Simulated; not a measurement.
# BeF2, a composed functional: a self-consistent calculation at fixed positions

Program: an electronic-structure code (development build), plane waves with its own PAW datasets. The cell is a known structure type with other elements put in, at an estimated volume. It was generated, and needn't be a real material.

## Input

Lengths are in Å, energies in eV and positions fractional. Keys for the starting density, mixing and convergence are left out.

```yaml
crystal:
  lattice:
    - [0.0, 2.349955, 2.349955]
    - [2.349955, 0.0, 2.349955]
    - [2.349955, 2.349955, 0.0]
  atoms:
    - { symbol: Be, position: [0.0, 0.0, 0.0] }
    - { symbol: F, position: [0.25, 0.25, 0.25] }
    - { symbol: F, position: [0.75, 0.75, 0.75] }
kpoints:
  mp_grid: { grid: [7, 7, 7], shift: [0.0, 0.0, 0.0] }
magnetization:
  spin_polarized: false
scf:
  occupations: { method: cold, width: 0.0282 }
  lower_state_search: "off"
hamiltonian:
  pseudopotentials: { kind: paw }
  xc:
    exchange: { pbe: { weight: 1.0, kappa: 0.849, mu: 0.2126 } }
    correlation: lda
basis:
  ecutwfc: 420
```

## Result

- Free energy: -1731.7857 eV per cell, -577.2619 eV per atom (its zero depends on the PAW datasets)
- Energy extrapolated to zero smearing: -1731.7857 eV per cell
- Valence electrons: 16
- k-points at the start of the run: 20
- Spin: not polarised

Electrons near each atom are the smooth valence density's integral over a sphere (radii in Å: Be 1.31, F 0.96). The spheres may overlap, only waves up to 11 Å⁻¹ are summed, and the values aren't ionic charges.

| Atom | Electrons |
|---|---|
| Be 1 | 1.64 |
| F 2 | 6.77 |
| F 3 | 6.77 |

Long-wave Fourier components of the smooth valence density, as its integral over the cell times exp(-iG·r), in electrons:

| h k l | d, Å | Re | Im |
|---|---|---|---|
| 1 1 1 | 2.713 | 0.22 | 0.00 |
| 0 0 1 | 2.713 | 0.22 | 0.00 |
| 0 1 0 | 2.713 | 0.22 | 0.00 |
| 1 0 0 | 2.713 | 0.22 | 0.00 |
| 0 1 1 | 2.350 | -9.31 | 0.00 |
| 1 0 1 | 2.350 | -9.31 | 0.00 |
| 1 1 0 | 2.350 | -9.31 | 0.00 |
| 0 1 -1 | 1.662 | 6.28 | 0.00 |
| 1 0 -1 | 1.662 | 6.28 | 0.00 |
| 1 1 2 | 1.662 | 6.28 | 0.00 |
| 1 2 1 | 1.662 | 6.28 | 0.00 |
| 1 -1 0 | 1.662 | 6.28 | 0.00 |
| 2 1 1 | 1.662 | 6.28 | 0.00 |
| 0 1 2 | 1.417 | -0.07 | 0.00 |

This state isn't known to be the ground state.
